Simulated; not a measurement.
# NaNbH3, PBEsol: a self-consistent calculation at fixed positions

Program: an electronic-structure code (development build), plane waves with its own PAW datasets. The cell is a known structure type with other elements put in, at an estimated volume. It was generated, and needn't be a real material.

## Input

Lengths are in Å, energies in eV and positions fractional. Keys for the starting density, mixing and convergence are left out.

```yaml
crystal:
  lattice:
    - [3.48835661, 0.0, 0.0]
    - [0.0, 3.48835661, 0.0]
    - [0.0, 0.0, 3.48835661]
  atoms:
    - { symbol: Na, position: [0.5, 0.5, 0.5] }
    - { symbol: Nb, position: [0.0, 0.0, 0.0] }
    - { symbol: H, position: [0.0, 0.0, 0.5] }
    - { symbol: H, position: [0.5, 0.0, 0.0] }
    - { symbol: H, position: [0.0, 0.5, 0.0] }
kpoints:
  mp_grid: { grid: [5, 5, 5], shift: [0.0, 0.0, 0.0] }
magnetization:
  spin_polarized: false
scf:
  occupations: { method: fermi_dirac }
  lower_state_search: "off"
hamiltonian:
  pseudopotentials: { kind: paw }
  xc: pbesol
basis:
  ecutwfc: 420
```

## Result

- Free energy: -6017.0511 eV per cell, -1203.4102 eV per atom (its zero depends on the PAW datasets)
- Energy extrapolated to zero smearing: -6017.0297 eV per cell
- Valence electrons: 25
- k-points at the start of the run: 10
- Spin: not polarised

Electrons near each atom are the smooth valence density's integral over a sphere (radii in Å: Na 1.40, Nb 1.40, H 0.66). The spheres may overlap, only waves up to 11 Å⁻¹ are summed, and the values aren't ionic charges.

| Atom | Electrons |
|---|---|
| Na 1 | 8.62 |
| Nb 2 | 11.83 |
| H 3 | 0.80 |
| H 4 | 0.80 |
| H 5 | 0.80 |

Long-wave Fourier components of the smooth valence density, as its integral over the cell times exp(-iG·r), in electrons:

| h k l | d, Å | Re | Im |
|---|---|---|---|
| 0 0 1 | 3.488 | 1.58 | 0.00 |
| 0 1 0 | 3.488 | 1.58 | 0.00 |
| 1 0 0 | 3.488 | 1.58 | 0.00 |
| 0 1 1 | 2.467 | 10.7 | 0.00 |
| 0 1 -1 | 2.467 | 10.7 | 0.00 |
| 1 0 1 | 2.467 | 10.7 | 0.00 |
| 1 0 -1 | 2.467 | 10.7 | 0.00 |
| 1 1 0 | 2.467 | 10.7 | 0.00 |
| 1 -1 0 | 2.467 | 10.7 | 0.00 |
| 1 1 1 | 2.014 | -2.99 | 0.00 |
| 1 1 -1 | 2.014 | -2.99 | 0.00 |
| 1 -1 1 | 2.014 | -2.99 | 0.00 |
| 1 -1 -1 | 2.014 | -2.99 | 0.00 |
| 0 0 2 | 1.744 | 8.75 | 0.00 |

This state isn't known to be the ground state.
